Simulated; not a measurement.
# Sn2O2I2, a composed functional: a self-consistent calculation at fixed positions

Program: an electronic-structure code (development build), plane waves with its own PAW datasets. The cell is a known structure type with other elements put in, at an estimated volume. It was generated, and needn't be a real material.

## Input

Lengths are in Å, energies in eV and positions fractional. Keys for the starting density, mixing and convergence are left out.

```yaml
crystal:
  lattice:
    - [3.986192, 0.0, 0.0]
    - [0.0, 3.986192, 0.0]
    - [0.0, 0.0, 8.778472]
  atoms:
    - { symbol: Sn, position: [0.0, 0.5, 0.135] }
    - { symbol: Sn, position: [0.5, 0.0, 0.865] }
    - { symbol: O, position: [0.0, 0.0, 0.0] }
    - { symbol: O, position: [0.5, 0.5, 0.0] }
    - { symbol: I, position: [0.0, 0.5, 0.66] }
    - { symbol: I, position: [0.5, 0.0, 0.34] }
kpoints:
  mp_grid: { grid: [5, 5, 2], shift: [0.5, 0.5, 0.5] }
magnetization:
  spin_polarized: false
scf:
  occupations: { method: fermi_dirac, width: 0.0142 }
  lower_state_search: "off"
hamiltonian:
  pseudopotentials: { kind: paw }
  xc: { exchange: { pbe: 0.26, rpw86: 0.74 }, correlation: lyp }
total_charge: -1
basis:
  ecutwfc: 420
```

## Result

- Free energy: -28345.2702 eV per cell, -4724.2117 eV per atom (its zero depends on the PAW datasets)
- Energy extrapolated to zero smearing: -28345.2670 eV per cell
- Valence electrons: 75
- k-points at the start of the run: 6
- Spin: not polarised

Electrons near each atom are the smooth valence density's integral over a sphere (radii in Å: Sn 1.40, O 0.95, I 1.40). The spheres may overlap, only waves up to 11 Å⁻¹ are summed, and the values aren't ionic charges.

| Atom | Electrons |
|---|---|
| Sn 1 | 12.16 |
| Sn 2 | 12.16 |
| O 3 | 5.66 |
| O 4 | 5.66 |
| I 5 | 15.22 |
| I 6 | 15.22 |

Long-wave Fourier components of the smooth valence density, as its integral over the cell times exp(-iG·r), in electrons:

| h k l | d, Å | Re | Im |
|---|---|---|---|
| 0 0 1 | 8.778 | 11.6 | 0.00 |
| 0 0 2 | 4.389 | -3.27 | 0.00 |
| 0 1 1 | 3.630 | 0.00 | -5.77 |
| 0 1 -1 | 3.630 | 0.00 | 5.77 |
| 1 0 1 | 3.630 | 0.00 | 5.77 |
| 1 0 -1 | 3.630 | 0.00 | -5.77 |
| 0 1 2 | 2.951 | 0.00 | 34.0 |
| 0 1 -2 | 2.951 | 0.00 | -34.0 |
| 1 0 2 | 2.951 | 0.00 | -34.0 |
| 1 0 -2 | 2.951 | 0.00 | 34.0 |
| 0 0 3 | 2.926 | 15.3 | 0.00 |
| 1 1 0 | 2.819 | -25.9 | 0.00 |
| 1 -1 0 | 2.819 | -25.9 | 0.00 |
| 1 1 1 | 2.684 | 8.51 | 0.00 |

This state isn't known to be the ground state.
